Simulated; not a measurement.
# F11ErZr2Ag, a composed functional: a self-consistent calculation at fixed positions

Program: an electronic-structure code (development build), plane waves with its own PAW datasets. The cell is a known structure type with other elements put in, then strained and with its atoms displaced. It was generated, and needn't be a real material.

## Input

Lengths are in Å, energies in eV and positions fractional. Keys for the starting density, mixing and convergence are left out.

```yaml
crystal:
  lattice:
    - [7.902197, -0.11277, -0.009983]
    - [-0.746728, 5.714771, 0.06271]
    - [-2.149904, -1.811845, 5.11354]
  atoms:
    - { symbol: F, position: [0.345903, 0.732464, 0.603813] }
    - { symbol: F, position: [0.654055, 0.274986, 0.402324] }
    - { symbol: F, position: [0.009039, 0.338714, 0.352346] }
    - { symbol: F, position: [0.984514, 0.663731, 0.657259] }
    - { symbol: Er, position: [0.995889, 0.995332, 0.008187] }
    - { symbol: F, position: [0.49953, 0.497935, 0.008795] }
    - { symbol: F, position: [0.319789, 0.226711, 0.521915] }
    - { symbol: F, position: [0.688254, 0.775287, 0.479838] }
    - { symbol: Zr, position: [0.2363, 0.500796, 0.734943] }
    - { symbol: Zr, position: [0.772848, 0.501002, 0.270606] }
    - { symbol: F, position: [0.109133, 0.256549, 0.846878] }
    - { symbol: F, position: [0.887379, 0.731487, 0.151677] }
    - { symbol: F, position: [0.71262, 0.204366, 0.935433] }
    - { symbol: F, position: [0.283248, 0.795078, 0.049014] }
    - { symbol: Ag, position: [0.503703, 0.995728, 0.508099] }
kpoints:
  mp_grid: { grid: [3, 4, 4], shift: [0.5, 0.0, 0.5] }
magnetization:
  spin_polarized: false
scf:
  occupations: { method: gaussian, width: 0.0316 }
  lower_state_search: standard
hamiltonian:
  pseudopotentials: { kind: paw }
  xc: { exchange: r2scan, correlation: pbesol }
basis:
  ecutwfc: 500
```

## Result

- Free energy: -37069.7525 eV per cell, -2471.3168 eV per atom (its zero depends on the PAW datasets)
- Energy extrapolated to zero smearing: -37069.7518 eV per cell
- Valence electrons: 142
- k-points at the start of the run: 24
- Spin: not polarised

Electrons near each atom are the smooth valence density's integral over a sphere (radii in Å: F 0.96, Er 1.40, Zr 1.40, Ag 1.40). The spheres may overlap, only waves up to 11 Å⁻¹ are summed, and the values aren't ionic charges.

| Atom | Electrons |
|---|---|
| F 1 | 6.81 |
| F 2 | 6.80 |
| F 3 | 6.83 |
| F 4 | 6.82 |
| Er 5 | 20.04 |
| F 6 | 6.80 |
| F 7 | 6.78 |
| F 8 | 6.79 |
| Zr 9 | 10.31 |
| Zr 10 | 10.41 |
| F 11 | 6.82 |
| F 12 | 6.87 |
| F 13 | 6.77 |
| F 14 | 6.77 |
| Ag 15 | 18.20 |

Long-wave Fourier components of the smooth valence density, as its integral over the cell times exp(-iG·r), in electrons:

| h k l | d, Å | Re | Im |
|---|---|---|---|
| 1 0 0 | 7.103 | 5.47 | 1.32 |
| 0 1 0 | 5.386 | 6.86 | 1.01 |
| 1 0 -1 | 5.358 | 8.00 | 1.14 |
| 0 0 1 | 5.130 | -4.59 | 0.71 |
| 1 -1 0 | 4.960 | -3.40 | -0.23 |
| 0 1 -1 | 4.534 | 3.62 | -0.29 |
| 1 1 -1 | 4.112 | 66.1 | 2.13 |
| 1 1 0 | 3.837 | 0.59 | 0.78 |
| 2 0 -1 | 3.744 | -0.09 | 1.59 |
| 1 -1 1 | 3.585 | 12.5 | -2.54 |
| 2 0 0 | 3.551 | 13.6 | 1.63 |
| 1 -1 -1 | 3.547 | 46.0 | 1.35 |
| 1 0 1 | 3.518 | 52.1 | -2.28 |
| 2 -1 0 | 3.401 | 46.8 | -0.94 |

This state isn't known to be the ground state.
